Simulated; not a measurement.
# SnO6H6K2, a composed functional: a self-consistent calculation at fixed positions

Program: an electronic-structure code (development build), plane waves with its own PAW datasets. The cell is a crystal's, with a point defect. It was generated, and needn't be a real material.

## Input

Lengths are in Å, energies in eV and positions fractional. Keys for the starting density, mixing and convergence are left out.

```yaml
crystal:
  lattice:
    - [3.511348, 1.733507, 4.245266]
    - [-3.425203, 1.93436, 4.090503]
    - [0.217016, -3.960927, 4.297442]
  atoms:
    - { symbol: Sn, position: [0.004042, 0.995236, 0.999243] }
    - { symbol: O, position: [0.23827, 0.358093, 0.796767] }
    - { symbol: H, position: [0.79399, 0.238525, 0.361472] }
    - { symbol: H, position: [0.357493, 0.795957, 0.240049] }
    - { symbol: H, position: [0.764571, 0.63586, 0.204727] }
    - { symbol: H, position: [0.20241, 0.761225, 0.645458] }
    - { symbol: H, position: [0.643799, 0.202769, 0.763864] }
    - { symbol: K, position: [0.287955, 0.287962, 0.286767] }
    - { symbol: K, position: [0.717238, 0.711241, 0.712107] }
    - { symbol: O, position: [0.299745, 0.17777, 0.79921] }
    - { symbol: H, position: [0.79733, 0.297351, 0.179919] }
    - { symbol: O, position: [0.178424, 0.797386, 0.294419] }
    - { symbol: O, position: [0.70829, 0.819197, 0.203523] }
    - { symbol: O, position: [0.206485, 0.70408, 0.817148] }
    - { symbol: O, position: [0.820767, 0.202855, 0.703929] }
kpoints:
  mp_grid: { grid: [4, 4, 4], shift: [0.5, 0.5, 0.0] }
magnetization:
  spin_polarized: false
scf:
  occupations: { method: fermi_dirac }
  lower_state_search: "off"
hamiltonian:
  pseudopotentials: { kind: paw }
  xc: { exchange: { rpw86: 0.77, pbe: 0.23 }, correlation: vwn5 }
basis:
  ecutwfc: 420
```

## Result

- Free energy: -12832.3312 eV per cell, -855.4887 eV per atom (its zero depends on the PAW datasets)
- Energy extrapolated to zero smearing: -12832.2460 eV per cell
- Valence electrons: 74
- k-points at the start of the run: 32
- Spin: not polarised

Electrons near each atom are the smooth valence density's integral over a sphere (radii in Å: Sn 1.40, O 0.95, H 0.66, K 1.40). The spheres may overlap, only waves up to 11 Å⁻¹ are summed, and the values aren't ionic charges.

| Atom | Electrons |
|---|---|
| Sn 1 | 12.63 |
| O 2 | 7.07 |
| H 3 | 0.62 |
| H 4 | 1.08 |
| H 5 | 0.98 |
| H 6 | 1.06 |
| H 7 | 1.11 |
| K 8 | 7.83 |
| K 9 | 7.85 |
| O 10 | 7.10 |
| H 11 | 0.68 |
| O 12 | 5.85 |
| O 13 | 5.85 |
| O 14 | 5.89 |
| O 15 | 5.83 |

Long-wave Fourier components of the smooth valence density, as its integral over the cell times exp(-iG·r), in electrons:

| h k l | d, Å | Re | Im |
|---|---|---|---|
| 0 1 0 | 5.360 | 10.7 | 1.55 |
| 0 0 1 | 5.346 | 11.5 | 8.65 |
| 1 0 0 | 5.297 | 11.7 | -9.08 |
| 1 0 1 | 4.526 | 8.34 | -2.12 |
| 0 1 1 | 4.235 | 15.2 | -2.77 |
| 1 1 1 | 4.205 | 7.89 | 1.89 |
| 1 1 0 | 4.173 | 1.68 | 5.21 |
| 1 -1 0 | 3.461 | 15.8 | 2.21 |
| 0 1 -1 | 3.454 | 2.80 | 4.65 |
| 1 0 -1 | 3.289 | 8.15 | -4.47 |
| 1 -1 1 | 3.005 | 6.39 | -0.88 |
| 1 1 2 | 2.821 | 9.29 | -2.42 |
| 1 -1 -1 | 2.815 | 11.1 | 1.57 |
| 1 1 -1 | 2.792 | 4.05 | 1.38 |

This state isn't known to be the ground state.
